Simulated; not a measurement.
# Yb2H2Cl2Cu2Na2Te2, PBE: a self-consistent calculation at fixed positions

Program: an electronic-structure code (development build), plane waves with its own PAW datasets. The cell is a stack of two films. It was generated, and needn't be a real material.

## Input

Lengths are in Å, energies in eV and positions fractional. Keys for the starting density, mixing and convergence are left out.

```yaml
crystal:
  lattice:
    - [6.844199, -0.035734, 0.010519]
    - [-0.021546, 4.114509, 0.025458]
    - [0.013784, 0.055325, 9.063123]
  atoms:
    - { symbol: Yb, position: [0.005784, 0.669546, 0.302787] }
    - { symbol: Yb, position: [0.623889, 0.176615, 0.113811] }
    - { symbol: H, position: [0.809833, 0.691009, 0.10593] }
    - { symbol: H, position: [0.82614, 0.215002, 0.285657] }
    - { symbol: Cl, position: [0.467428, 0.683871, 0.291911] }
    - { symbol: Cl, position: [0.164701, 0.220842, 0.102931] }
    - { symbol: Cu, position: [0.837718, 0.211984, 0.562663] }
    - { symbol: Cu, position: [0.818695, 0.696137, 0.837974] }
    - { symbol: Na, position: [0.488802, 0.737481, 0.550144] }
    - { symbol: Na, position: [0.181824, 0.197665, 0.810112] }
    - { symbol: Te, position: [0.0469, 0.718351, 0.548453] }
    - { symbol: Te, position: [0.60894, 0.245397, 0.821039] }
kpoints:
  mp_grid: { grid: [3, 5, 2], shift: [0.5, 0.0, 0.0] }
magnetization:
  spin_polarized: false
scf:
  occupations: { method: fermi_dirac }
  lower_state_search: "off"
hamiltonian:
  pseudopotentials: { kind: paw }
  xc: pbe
basis:
  ecutwfc: 420
```

## Result

- Free energy: -59969.3728 eV per cell, -4997.4477 eV per atom (its zero depends on the PAW datasets)
- Energy extrapolated to zero smearing: -59969.3211 eV per cell
- Valence electrons: 152
- k-points at the start of the run: 16
- Spin: not polarised

Electrons near each atom are the smooth valence density's integral over a sphere (radii in Å: Yb 1.40, H 0.66, Cl 1.28, Cu 1.40, Na 1.40, Te 1.40). The spheres may overlap, only waves up to 11 Å⁻¹ are summed, and the values aren't ionic charges.

| Atom | Electrons |
|---|---|
| Yb 1 | 22.44 |
| Yb 2 | 22.12 |
| H 3 | 0.64 |
| H 4 | 0.66 |
| Cl 5 | 6.29 |
| Cl 6 | 6.23 |
| Cu 7 | 18.48 |
| Cu 8 | 18.45 |
| Na 9 | 8.38 |
| Na 10 | 8.30 |
| Te 11 | 14.62 |
| Te 12 | 14.37 |

Long-wave Fourier components of the smooth valence density, as its integral over the cell times exp(-iG·r), in electrons:

| h k l | d, Å | Re | Im |
|---|---|---|---|
| 0 0 1 | 9.063 | -6.27 | 3.03 |
| 1 0 0 | 6.844 | 19.0 | 38.2 |
| 1 0 1 | 5.470 | -39.2 | 5.80 |
| 1 0 -1 | 5.453 | -14.1 | 10.3 |
| 0 0 2 | 4.531 | -9.18 | -3.88 |
| 0 1 0 | 4.114 | -3.76 | -1.06 |
| 1 0 2 | 3.784 | 0.97 | 14.9 |
| 1 0 -2 | 3.773 | -6.76 | -11.3 |
| 0 1 1 | 3.764 | 16.9 | -21.3 |
| 0 1 -1 | 3.729 | -2.13 | -27.0 |
| 1 -1 0 | 3.542 | -26.2 | -25.2 |
| 1 1 0 | 3.510 | -0.51 | 30.4 |
| 2 0 0 | 3.422 | 14.9 | -14.8 |
| 1 -1 -1 | 3.309 | 15.0 | -37.0 |

This state isn't known to be the ground state.
